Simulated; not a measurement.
# Dy4As4Te4, PBE: a self-consistent calculation at fixed positions

Program: an electronic-structure code (development build), plane waves with its own PAW datasets. The cell matches entry 4321153 of the Crystallography Open Database, at 1.048 times its volume per atom.

## Input

Lengths are in Å, energies in eV and positions fractional. Keys for the starting density, mixing and convergence are left out.

```yaml
crystal:
  lattice:
    - [7.612524, 0.0, 0.0]
    - [0.0, 4.087652, 0.0]
    - [0.0, 0.0, 9.982785]
  atoms:
    - { symbol: Dy, position: [0.22995, 0.25, 0.34109] }
    - { symbol: Dy, position: [0.27005, 0.75, 0.84109] }
    - { symbol: Dy, position: [0.72995, 0.25, 0.15891] }
    - { symbol: Dy, position: [0.77005, 0.75, 0.65891] }
    - { symbol: As, position: [0.09664, 0.25, 0.03949] }
    - { symbol: As, position: [0.40336, 0.75, 0.53949] }
    - { symbol: As, position: [0.59664, 0.25, 0.46051] }
    - { symbol: As, position: [0.90336, 0.75, 0.96051] }
    - { symbol: Te, position: [0.08512, 0.25, 0.64832] }
    - { symbol: Te, position: [0.41488, 0.75, 0.14832] }
    - { symbol: Te, position: [0.58512, 0.25, 0.85168] }
    - { symbol: Te, position: [0.91488, 0.75, 0.35168] }
kpoints:
  mp_grid: { grid: [3, 5, 2], shift: [0.5, 0.5, 0.0] }
magnetization:
  spin_polarized: false
scf:
  occupations: { method: methfessel_paxton, width: 0.0389 }
  lower_state_search: "off"
hamiltonian:
  pseudopotentials: { kind: paw }
  xc: pbe
basis:
  ecutwfc: 420
```

## Result

- Free energy: -89762.6293 eV per cell, -7480.2191 eV per atom (its zero depends on the PAW datasets)
- Energy extrapolated to zero smearing: -89762.6252 eV per cell
- Valence electrons: 204
- k-points at the start of the run: 12
- Spin: not polarised

Electrons near each atom are the smooth valence density's integral over a sphere (radii in Å: Dy 1.40, As 1.40, Te 1.40). The spheres may overlap, only waves up to 11 Å⁻¹ are summed, and the values aren't ionic charges.

| Atom | Electrons |
|---|---|
| Dy 1 | 17.86 |
| Dy 2 | 17.86 |
| Dy 3 | 17.86 |
| Dy 4 | 17.86 |
| As 5 | 13.96 |
| As 6 | 13.96 |
| As 7 | 13.96 |
| As 8 | 13.96 |
| Te 9 | 14.18 |
| Te 10 | 14.18 |
| Te 11 | 14.18 |
| Te 12 | 14.18 |

Long-wave Fourier components of the smooth valence density, as its integral over the cell times exp(-iG·r), in electrons:

| h k l | d, Å | Re | Im |
|---|---|---|---|
| 1 0 1 | 6.053 | 9.60 | 0.00 |
| 1 0 -1 | 6.053 | 9.60 | 0.00 |
| 0 0 2 | 4.991 | 2.61 | 0.00 |
| 1 0 2 | 4.174 | 19.1 | 0.00 |
| 1 0 -2 | 4.174 | -19.1 | 0.00 |
| 2 0 0 | 3.806 | -18.9 | 0.00 |
| 0 1 1 | 3.783 | -24.2 | 0.00 |
| 0 1 -1 | 3.783 | 24.2 | 0.00 |
| 2 0 1 | 3.557 | 8.44 | 0.00 |
| 2 0 -1 | 3.557 | -8.44 | 0.00 |
| 1 1 1 | 3.388 | 18.0 | 0.00 |
| 1 1 -1 | 3.388 | 18.0 | 0.00 |
| 1 -1 1 | 3.388 | -18.0 | 0.00 |
| 1 -1 -1 | 3.388 | -18.0 | 0.00 |

This state isn't known to be the ground state.
